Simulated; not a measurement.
# O8Mn4W2Mg2, PBE: a self-consistent calculation at fixed positions

Program: an electronic-structure code (development build), plane waves with its own PAW datasets. The cell is a stack of two films. It was generated, and needn't be a real material.

## Input

Lengths are in Å, energies in eV and positions fractional. Keys for the starting density, mixing and convergence are left out.

```yaml
crystal:
  lattice:
    - [5.140599, -0.122155, 0.193695]
    - [-0.134086, 5.28386, -0.005069]
    - [0.411285, -0.009806, 11.03383]
  atoms:
    - { symbol: O, position: [0.829681, 0.106708, 0.048609] }
    - { symbol: O, position: [0.327543, 0.05092, 0.093027] }
    - { symbol: O, position: [0.013732, 0.547872, 0.091834] }
    - { symbol: O, position: [0.520659, 0.601446, 0.052746] }
    - { symbol: Mn, position: [0.562413, 0.464738, 0.413606] }
    - { symbol: Mn, position: [0.042643, 0.219109, 0.192207] }
    - { symbol: Mn, position: [0.301387, 0.711449, 0.194179] }
    - { symbol: Mn, position: [0.800141, 0.954376, 0.412292] }
    - { symbol: O, position: [0.592771, 0.755466, 0.29966] }
    - { symbol: O, position: [0.092733, 0.914436, 0.302713] }
    - { symbol: O, position: [0.25833, 0.415753, 0.3062] }
    - { symbol: O, position: [0.764983, 0.2669, 0.298274] }
    - { symbol: W, position: [0.597037, 0.879606, 0.622378] }
    - { symbol: W, position: [0.60791, 0.520024, 0.843584] }
    - { symbol: Mg, position: [0.102798, 0.382253, 0.62056] }
    - { symbol: Mg, position: [0.108143, 0.006239, 0.839278] }
kpoints:
  mp_grid: { grid: [4, 4, 2], shift: [0.0, 0.0, 0.5] }
magnetization:
  spin_polarized: false
scf:
  occupations: { method: fermi_dirac }
  lower_state_search: "off"
hamiltonian:
  pseudopotentials: { kind: paw }
  xc: pbe
basis:
  ecutwfc: 420
```

## Result

- Free energy: -44727.8926 eV per cell, -2795.4933 eV per atom (its zero depends on the PAW datasets)
- Energy extrapolated to zero smearing: -44727.4425 eV per cell
- Valence electrons: 156
- k-points at the start of the run: 16
- Spin: not polarised

Electrons near each atom are the smooth valence density's integral over a sphere (radii in Å: O 0.95, Mn 1.40, W 1.40, Mg 1.40). The spheres may overlap, only waves up to 11 Å⁻¹ are summed, and the values aren't ionic charges.

| Atom | Electrons |
|---|---|
| O 1 | 5.29 |
| O 2 | 5.39 |
| O 3 | 5.36 |
| O 4 | 5.37 |
| Mn 5 | 14.48 |
| Mn 6 | 15.12 |
| Mn 7 | 15.00 |
| Mn 8 | 14.75 |
| O 9 | 5.55 |
| O 10 | 5.61 |
| O 11 | 5.55 |
| O 12 | 5.61 |
| W 13 | 11.88 |
| W 14 | 11.68 |
| Mg 15 | 8.60 |
| Mg 16 | 8.53 |

Long-wave Fourier components of the smooth valence density, as its integral over the cell times exp(-iG·r), in electrons:

| h k l | d, Å | Re | Im |
|---|---|---|---|
| 0 0 1 | 11.011 | -5.08 | -39.8 |
| 0 0 2 | 5.505 | -19.1 | 0.80 |
| 0 1 0 | 5.279 | -2.01 | 3.50 |
| 1 0 0 | 5.125 | -3.41 | 4.59 |
| 1 0 1 | 4.785 | 1.14 | -25.5 |
| 0 1 1 | 4.762 | -3.78 | -1.23 |
| 0 1 -1 | 4.759 | -0.54 | -2.28 |
| 1 0 -1 | 4.519 | 17.6 | -11.2 |
| 1 0 2 | 3.900 | -34.0 | 7.93 |
| 0 1 2 | 3.812 | -0.31 | -2.51 |
| 0 1 -2 | 3.809 | 1.36 | 1.60 |
| 1 -1 0 | 3.771 | 22.3 | 31.6 |
| 0 0 3 | 3.670 | -3.44 | -4.13 |
| 1 -1 1 | 3.628 | 7.69 | -7.54 |

This state isn't known to be the ground state.
